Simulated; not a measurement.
# Ni10Eu2, PBE: a self-consistent calculation at fixed positions

Program: an electronic-structure code (development build), plane waves with its own PAW datasets. The cell matches entry 1525166 of the Crystallography Open Database, at 0.979 times its volume per atom.

## Input

Lengths are in Å, energies in eV and positions fractional. Keys for the starting density, mixing and convergence are left out.

```yaml
crystal:
  lattice:
    - [4.88460046, 0.0, 3.90271634]
    - [-2.44230023, 4.23018314, 0.0]
    - [4.88460046, 0.0, -3.90271634]
  atoms:
    - { symbol: Ni, position: [0.16665, 0.6667, 0.16665] }
    - { symbol: Ni, position: [0.66665, 0.6667, 0.66665] }
    - { symbol: Ni, position: [0.3333, 0.3333, 0.3333] }
    - { symbol: Ni, position: [0.8333, 0.3333, 0.8333] }
    - { symbol: Eu, position: [0.0, 0.0, 0.0] }
    - { symbol: Eu, position: [0.5, 0.0, 0.5] }
    - { symbol: Ni, position: [0.0, 0.0, 0.5] }
    - { symbol: Ni, position: [0.5, 0.0, 0.0] }
    - { symbol: Ni, position: [0.0, 0.5, 0.5] }
    - { symbol: Ni, position: [0.5, 0.5, 0.0] }
    - { symbol: Ni, position: [0.25, 0.5, 0.75] }
    - { symbol: Ni, position: [0.75, 0.5, 0.25] }
kpoints:
  mp_grid: { grid: [3, 4, 3], shift: [0.0, 0.0, 0.0] }
magnetization:
  spin_polarized: true
scf:
  occupations: { method: cold, width: 0.0316 }
hamiltonian:
  pseudopotentials: { kind: paw }
  xc: pbe
basis:
  ecutwfc: 420
```

## Result

- Free energy: -75932.0592 eV per cell, -6327.6716 eV per atom (its zero depends on the PAW datasets)
- Energy extrapolated to zero smearing: -75932.0601 eV per cell
- Valence electrons: 214
- k-points at the start of the run: 14
- Spin: collinear

Electrons near each atom are the smooth valence density's integral over a sphere (radii in Å: Ni 1.38, Eu 1.40). The spheres may overlap, only waves up to 11 Å⁻¹ are summed, and the values aren't ionic charges. The spin moments are the program's own, from other spheres that don't overlap.

| Atom | Electrons | Spin moment, μB |
|---|---|---|
| Ni 1 | 17.97 | -0.48 |
| Ni 2 | 17.97 | -0.48 |
| Ni 3 | 17.97 | -0.48 |
| Ni 4 | 17.97 | -0.48 |
| Eu 5 | 14.97 | 6.47 |
| Eu 6 | 14.97 | 6.47 |
| Ni 7 | 17.97 | -0.54 |
| Ni 8 | 17.97 | -0.54 |
| Ni 9 | 17.97 | -0.54 |
| Ni 10 | 17.97 | -0.54 |
| Ni 11 | 17.97 | -0.51 |
| Ni 12 | 17.97 | -0.51 |

Long-wave Fourier components of the smooth valence density, as its integral over the cell times exp(-iG·r), in electrons:

| h k l | d, Å | Re | Im |
|---|---|---|---|
| 1 0 1 | 4.230 | -37.2 | -0.01 |
| 1 -1 1 | 4.230 | -37.2 | -0.01 |
| 0 1 0 | 4.230 | -37.2 | 0.00 |
| 1 0 -1 | 3.903 | -6.47 | 0.00 |
| 0 0 2 | 2.868 | 18.5 | -0.01 |
| 0 1 -2 | 2.868 | 18.5 | 0.01 |
| 2 0 0 | 2.868 | 18.5 | -0.01 |
| 2 -1 0 | 2.868 | 18.5 | -0.01 |
| 1 1 -1 | 2.868 | 18.6 | 0.00 |
| 1 -1 -1 | 2.868 | 18.6 | 0.00 |
| 2 -1 2 | 2.442 | 39.7 | 0.03 |
| 1 1 1 | 2.442 | 39.7 | 0.02 |
| 1 -2 1 | 2.442 | 39.7 | 0.02 |
| 2 0 2 | 2.115 | 56.5 | -0.01 |

This state isn't known to be the ground state.
